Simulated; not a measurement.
# CdInS2, PBE: a self-consistent calculation at fixed positions

Program: an electronic-structure code (development build), plane waves with its own PAW datasets. The cell is a known structure type with other elements put in, at an estimated volume. It was generated, and needn't be a real material.

## Input

Lengths are in Å, energies in eV and positions fractional. Keys for the starting density, mixing and convergence are left out.

```yaml
crystal:
  lattice:
    - [1.827346, 3.165053, 0.0]
    - [-1.827346, 3.165053, 0.0]
    - [0.0, 0.0, 6.828106]
  atoms:
    - { symbol: Cd, position: [0.0, 0.0, 0.0] }
    - { symbol: In, position: [0.0, 0.0, 0.5] }
    - { symbol: S, position: [0.3333, 0.3334, 0.245] }
    - { symbol: S, position: [0.6667, 0.6666, 0.755] }
kpoints:
  mp_grid: { grid: [6, 6, 3], shift: [0.0, 0.0, 0.5] }
magnetization:
  spin_polarized: false
scf:
  occupations: { method: fermi_dirac, width: 0.1359 }
  lower_state_search: "off"
hamiltonian:
  pseudopotentials: { kind: paw }
  xc: pbe
basis:
  ecutwfc: 420
```

## Result

- Free energy: -15657.7634 eV per cell, -3914.4408 eV per atom (its zero depends on the PAW datasets)
- Energy extrapolated to zero smearing: -15657.7304 eV per cell
- Valence electrons: 45
- k-points at the start of the run: 34
- Spin: not polarised

Electrons near each atom are the smooth valence density's integral over a sphere (radii in Å: Cd 1.40, In 1.40, S 1.32). The spheres may overlap, only waves up to 11 Å⁻¹ are summed, and the values aren't ionic charges.

| Atom | Electrons |
|---|---|
| Cd 1 | 18.72 |
| In 2 | 11.42 |
| S 3 | 5.35 |
| S 4 | 5.35 |

Long-wave Fourier components of the smooth valence density, as its integral over the cell times exp(-iG·r), in electrons:

| h k l | d, Å | Re | Im |
|---|---|---|---|
| 0 0 1 | 6.828 | 7.17 | 0.00 |
| 0 0 2 | 3.414 | 16.4 | 0.00 |
| 0 1 0 | 3.165 | 18.9 | 0.00 |
| 1 0 0 | 3.165 | 18.9 | 0.00 |
| 1 1 0 | 3.165 | 18.9 | 0.00 |
| 0 1 1 | 2.872 | 1.51 | 0.00 |
| 0 1 -1 | 2.872 | 9.93 | 0.00 |
| 1 0 1 | 2.872 | 1.51 | 0.00 |
| 1 0 -1 | 2.872 | 9.93 | 0.00 |
| 1 1 1 | 2.872 | 9.93 | 0.00 |
| 1 1 -1 | 2.872 | 1.51 | 0.00 |
| 0 1 2 | 2.321 | 18.0 | 0.00 |
| 0 1 -2 | 2.321 | 18.3 | 0.00 |
| 1 0 2 | 2.321 | 18.0 | 0.00 |

This state isn't known to be the ground state.
